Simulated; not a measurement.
# Si8Ba4, PBE: a self-consistent calculation at fixed positions

Program: an electronic-structure code (development build), plane waves with its own PAW datasets. The cell is strained, with displaced atoms. It was generated, and needn't be a real material.

## Input

Lengths are in Å, energies in eV and positions fractional. Keys for the starting density, mixing and convergence are left out.

```yaml
crystal:
  lattice:
    - [6.542883, 3.773748, -0.000804]
    - [-4.362066, 7.547743, -0.000774]
    - [-0.000229, -0.000624, 4.797183]
  atoms:
    - { symbol: Si, position: [0.158121, 0.246512, 0.503761] }
    - { symbol: Si, position: [0.177034, 0.747224, 0.490803] }
    - { symbol: Si, position: [0.66386, 0.00445, 0.51397] }
    - { symbol: Si, position: [0.671322, 0.502437, 0.498463] }
    - { symbol: Si, position: [0.316578, 0.486794, 0.495853] }
    - { symbol: Si, position: [0.337339, 0.994753, 0.524386] }
    - { symbol: Si, position: [0.829461, 0.247989, 0.497371] }
    - { symbol: Si, position: [0.834198, 0.751709, 0.479643] }
    - { symbol: Ba, position: [0.010673, 0.997425, 0.008032] }
    - { symbol: Ba, position: [0.005614, 0.497611, 0.992296] }
    - { symbol: Ba, position: [0.503827, 0.755446, 0.998589] }
    - { symbol: Ba, position: [0.493868, 0.245139, 0.009824] }
kpoints:
  mp_grid: { grid: [3, 2, 4], shift: [0.0, 0.0, 0.5] }
magnetization:
  spin_polarized: false
scf:
  occupations: { method: fermi_dirac }
  lower_state_search: "off"
hamiltonian:
  pseudopotentials: { kind: paw }
  xc: pbe
basis:
  ecutwfc: 420
```

## Result

- Free energy: -28888.5400 eV per cell, -2407.3783 eV per atom (its zero depends on the PAW datasets)
- Energy extrapolated to zero smearing: -28888.4311 eV per cell
- Valence electrons: 72
- k-points at the start of the run: 12
- Spin: not polarised

Electrons near each atom are the smooth valence density's integral over a sphere (radii in Å: Si 1.40, Ba 1.40). The spheres may overlap, only waves up to 11 Å⁻¹ are summed, and the values aren't ionic charges.

| Atom | Electrons |
|---|---|
| Si 1 | 3.27 |
| Si 2 | 3.22 |
| Si 3 | 3.25 |
| Si 4 | 3.16 |
| Si 5 | 3.22 |
| Si 6 | 3.26 |
| Si 7 | 3.24 |
| Si 8 | 3.18 |
| Ba 9 | 7.41 |
| Ba 10 | 7.42 |
| Ba 11 | 7.41 |
| Ba 12 | 7.41 |

Long-wave Fourier components of the smooth valence density, as its integral over the cell times exp(-iG·r), in electrons:

| h k l | d, Å | Re | Im |
|---|---|---|---|
| 0 1 0 | 8.718 | 0.66 | -0.20 |
| 1 0 0 | 7.553 | 0.17 | -1.04 |
| 1 -1 0 | 5.711 | -0.55 | 0.07 |
| 1 1 0 | 5.706 | -1.23 | -0.23 |
| 0 0 1 | 4.797 | 5.58 | -0.28 |
| 0 2 0 | 4.359 | 0.00 | 0.55 |
| 0 1 -1 | 4.203 | 0.30 | 0.14 |
| 0 1 1 | 4.202 | 0.33 | 0.21 |
| 1 0 -1 | 4.050 | -0.38 | -0.42 |
| 1 0 1 | 4.049 | 0.12 | -0.68 |
| 1 -2 0 | 3.777 | 11.9 | -0.56 |
| 2 0 0 | 3.777 | 11.6 | -1.01 |
| 1 2 0 | 3.774 | 12.8 | -0.39 |
| 1 -1 -1 | 3.673 | 0.69 | 0.42 |

This state isn't known to be the ground state.
